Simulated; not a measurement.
# RhMn, a composed functional: a self-consistent calculation at fixed positions

Program: an electronic-structure code (development build), plane waves with its own PAW datasets. The cell matches entry 1522186 of the Crystallography Open Database, at 0.974 times its volume per atom.

## Input

Lengths are in Å, energies in eV and positions fractional. Keys for the starting density, mixing and convergence are left out.

```yaml
crystal:
  lattice:
    - [3.016959, 0.0, 0.0]
    - [0.0, 3.016959, 0.0]
    - [0.0, 0.0, 3.016959]
  atoms:
    - { symbol: Rh, position: [0.5, 0.5, 0.5], spin: 0.7 }
    - { symbol: Mn, position: [0.0, 0.0, 0.0], spin: -3.15 }
  symmetry: { detect: false, time_reversal: true }
kpoints:
  mp_grid: { grid: [4, 4, 4], shift: [0, 0, 0] }
magnetization:
  spin_polarized: true
scf:
  occupations: { method: cold, width: 0.0272 }
hamiltonian:
  pseudopotentials: { kind: paw }
  xc:
    exchange: hjs_pbesol
    correlation: pbesol
    exx: { coeff: 0.254, omega: 0.271 }
basis:
  ecutwfc: 420
```

## Result

The hybrid ran on the mesh above. Its free energy and density were then corrected to a 6×6×6 mesh, by adding the change that a PBEsol run showed between the two meshes.

- Free energy: -10236.0746 eV per cell, -5118.0373 eV per atom (its zero depends on the PAW datasets)
- Valence electrons: 32
- k-points at the start of the run: 36
- Spin: collinear
- Total spin moment of the cell: about -4.9 μB

Electrons near each atom are the smooth valence density's integral over a sphere (radii in Å: Rh 1.40, Mn 1.40). The spheres may overlap, only waves up to 11 Å⁻¹ are summed, and the values aren't ionic charges. The spin moments are the program's own, from other spheres that don't overlap.

| Atom | Electrons | Spin moment, μB |
|---|---|---|
| Rh 1 | 16.51 | -0.76 |
| Mn 2 | 14.47 | -4.16 |

Long-wave Fourier components of the smooth valence density, as its integral over the cell times exp(-iG·r), in electrons:

| h k l | d, Å | Re | Im |
|---|---|---|---|
| 0 0 1 | 3.017 | -0.44 | 0.00 |
| 0 1 0 | 3.017 | -0.44 | 0.00 |
| 1 0 0 | 3.017 | -0.43 | 0.00 |
| 0 1 1 | 2.133 | 15.3 | 0.00 |
| 0 1 -1 | 2.133 | 15.3 | 0.00 |
| 1 0 1 | 2.133 | 15.3 | 0.00 |
| 1 0 -1 | 2.133 | 15.3 | 0.00 |
| 1 1 0 | 2.133 | 15.3 | 0.00 |
| 1 -1 0 | 2.133 | 15.3 | 0.00 |
| 1 1 1 | 1.742 | 1.23 | 0.00 |
| 1 1 -1 | 1.742 | 1.23 | 0.00 |
| 1 -1 1 | 1.742 | 1.23 | 0.00 |
| 1 -1 -1 | 1.742 | 1.23 | 0.00 |
| 0 0 2 | 1.508 | 9.10 | 0.00 |

This state isn't known to be the ground state.
